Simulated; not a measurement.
# Cl2Ba4O6Fe2, r2SCAN: a self-consistent calculation at fixed positions

Program: an electronic-structure code (development build), plane waves with its own PAW datasets. The cell is a known structure type with other elements put in, at an estimated volume. It was generated, and needn't be a real material.

## Input

Lengths are in Å, energies in eV and positions fractional. Keys for the starting density, mixing and convergence are left out.

```yaml
crystal:
  lattice:
    - [4.05655226, 0.0, 0.0]
    - [0.0, 4.05655226, 0.0]
    - [0.0, 0.0, 14.78094876]
  atoms:
    - { symbol: Cl, position: [0.75, 0.75, 0.42522] }
    - { symbol: Cl, position: [0.25, 0.25, 0.57478] }
    - { symbol: Ba, position: [0.25, 0.25, 0.34513] }
    - { symbol: Ba, position: [0.75, 0.75, 0.65487] }
    - { symbol: O, position: [0.75, 0.25, 0.23115] }
    - { symbol: O, position: [0.25, 0.75, 0.23115] }
    - { symbol: O, position: [0.25, 0.75, 0.76885] }
    - { symbol: O, position: [0.75, 0.25, 0.76885] }
    - { symbol: Ba, position: [0.25, 0.25, 0.09641] }
    - { symbol: Ba, position: [0.75, 0.75, 0.90359] }
    - { symbol: Fe, position: [0.75, 0.75, 0.20748] }
    - { symbol: Fe, position: [0.25, 0.25, 0.79252] }
    - { symbol: O, position: [0.75, 0.75, 0.07533] }
    - { symbol: O, position: [0.25, 0.25, 0.92467] }
kpoints:
  mp_grid: { grid: [5, 5, 2], shift: [0.5, 0.5, 0.0] }
magnetization:
  spin_polarized: false
scf:
  occupations: { method: gaussian, width: 0.2475 }
  lower_state_search: "off"
hamiltonian:
  pseudopotentials: { kind: paw }
  xc: r2scan
basis:
  ecutwfc: 500
```

## Result

- Free energy: -38423.7809 eV per cell, -2744.5558 eV per atom (its zero depends on the PAW datasets)
- Energy extrapolated to zero smearing: -38423.5938 eV per cell
- Valence electrons: 122
- k-points at the start of the run: 12
- Spin: not polarised

Electrons near each atom are the smooth valence density's integral over a sphere (radii in Å: Cl 1.28, Ba 1.40, O 0.95, Fe 1.40). The spheres may overlap, only waves up to 11 Å⁻¹ are summed, and the values aren't ionic charges.

| Atom | Electrons |
|---|---|
| Cl 1 | 6.28 |
| Cl 2 | 6.28 |
| Ba 3 | 7.44 |
| Ba 4 | 7.44 |
| O 5 | 5.65 |
| O 6 | 5.65 |
| O 7 | 5.65 |
| O 8 | 5.65 |
| Ba 9 | 7.42 |
| Ba 10 | 7.42 |
| Fe 11 | 15.80 |
| Fe 12 | 15.80 |
| O 13 | 5.63 |
| O 14 | 5.63 |

Long-wave Fourier components of the smooth valence density, as its integral over the cell times exp(-iG·r), in electrons:

| h k l | d, Å | Re | Im |
|---|---|---|---|
| 0 0 1 | 14.781 | 14.5 | 0.00 |
| 0 0 2 | 7.391 | -34.2 | 0.00 |
| 0 0 3 | 4.927 | -18.3 | 0.00 |
| 0 1 1 | 3.912 | 19.3 | 0.00 |
| 0 1 -1 | 3.912 | -19.3 | 0.00 |
| 1 0 1 | 3.912 | 19.3 | 0.00 |
| 1 0 -1 | 3.912 | -19.3 | 0.00 |
| 0 0 4 | 3.695 | 9.82 | 0.00 |
| 0 1 2 | 3.556 | 13.6 | 0.00 |
| 0 1 -2 | 3.556 | -13.6 | 0.00 |
| 1 0 2 | 3.556 | 13.6 | 0.00 |
| 1 0 -2 | 3.556 | -13.6 | 0.00 |
| 0 1 3 | 3.132 | -8.12 | 0.00 |
| 0 1 -3 | 3.132 | 8.12 | 0.00 |

This state isn't known to be the ground state.
